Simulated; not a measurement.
# O6NiMoLa2, r2SCAN: a self-consistent calculation at fixed positions

Program: an electronic-structure code (development build), plane waves with its own PAW datasets. The cell is a known structure type with other elements put in, at an estimated volume. It was generated, and needn't be a real material.

## Input

Lengths are in Å, energies in eV and positions fractional. Keys for the starting density, mixing and convergence are left out.

```yaml
crystal:
  lattice:
    - [0.0, 5.498373, 0.0]
    - [5.498373, 0.0, 0.0]
    - [2.749187, 2.749187, -3.91147]
  atoms:
    - { symbol: O, position: [0.2426, 0.2426, 0.5148] }
    - { symbol: O, position: [0.7574, 0.7574, 0.4852] }
    - { symbol: Ni, position: [0.5, 0.5, 0.0] }
    - { symbol: Mo, position: [0.0, 0.0, 0.0] }
    - { symbol: La, position: [0.75, 0.25, 0.5] }
    - { symbol: La, position: [0.25, 0.75, 0.5] }
    - { symbol: O, position: [0.2187, 0.2689, 0.0] }
    - { symbol: O, position: [0.2689, 0.7813, 0.0] }
    - { symbol: O, position: [0.7813, 0.7311, 0.0] }
    - { symbol: O, position: [0.7311, 0.2187, 0.0] }
kpoints:
  mp_grid: { grid: [4, 4, 5], shift: [0.0, 0.0, 0.5] }
magnetization:
  spin_polarized: true
  magnetic_field: 327.82
scf:
  occupations: { method: fermi_dirac }
hamiltonian:
  pseudopotentials: { kind: paw }
  xc: r2scan
basis:
  ecutwfc: 500
```

## Result

- Free energy: -26764.3545 eV per cell, -2676.4355 eV per atom (its zero depends on the PAW datasets)
- Energy extrapolated to zero smearing: -26764.2983 eV per cell
- Valence electrons: 90
- k-points at the start of the run: 42
- Spin: collinear
- Total spin moment of the cell: about 4.0 μB

Electrons near each atom are the smooth valence density's integral over a sphere (radii in Å: O 0.95, Ni 1.38, Mo 1.40, La 1.40). The spheres may overlap, only waves up to 11 Å⁻¹ are summed, and the values aren't ionic charges. The spin moments are the program's own, from other spheres that don't overlap.

| Atom | Electrons | Spin moment, μB |
|---|---|---|
| O 1 | 5.82 | 0.08 |
| O 2 | 5.82 | 0.08 |
| Ni 3 | 18.06 | 1.66 |
| Mo 4 | 14.24 | 0.85 |
| La 5 | 8.11 | 0.07 |
| La 6 | 8.11 | 0.07 |
| O 7 | 5.82 | 0.08 |
| O 8 | 5.82 | 0.08 |
| O 9 | 5.82 | 0.08 |
| O 10 | 5.82 | 0.08 |

Long-wave Fourier components of the smooth valence density, as its integral over the cell times exp(-iG·r), in electrons:

| h k l | d, Å | Re | Im |
|---|---|---|---|
| 0 1 0 | 4.498 | -3.89 | 0.00 |
| 0 1 1 | 4.498 | -3.89 | 0.00 |
| 1 0 0 | 4.498 | -3.89 | 0.00 |
| 1 0 1 | 4.498 | -3.90 | 0.00 |
| 0 0 1 | 3.912 | 23.3 | 0.00 |
| 1 1 1 | 3.888 | 22.7 | 0.00 |
| 1 -1 0 | 3.888 | 22.7 | 0.00 |
| 1 1 2 | 2.757 | 17.8 | 0.00 |
| 1 -1 1 | 2.757 | 17.8 | 0.00 |
| 1 1 0 | 2.757 | 17.8 | 0.00 |
| 1 -1 -1 | 2.757 | 17.8 | 0.00 |
| 0 2 1 | 2.749 | 19.0 | 0.00 |
| 2 0 1 | 2.749 | 19.0 | 0.00 |
| 1 0 2 | 2.356 | -6.56 | 0.00 |

This state isn't known to be the ground state.
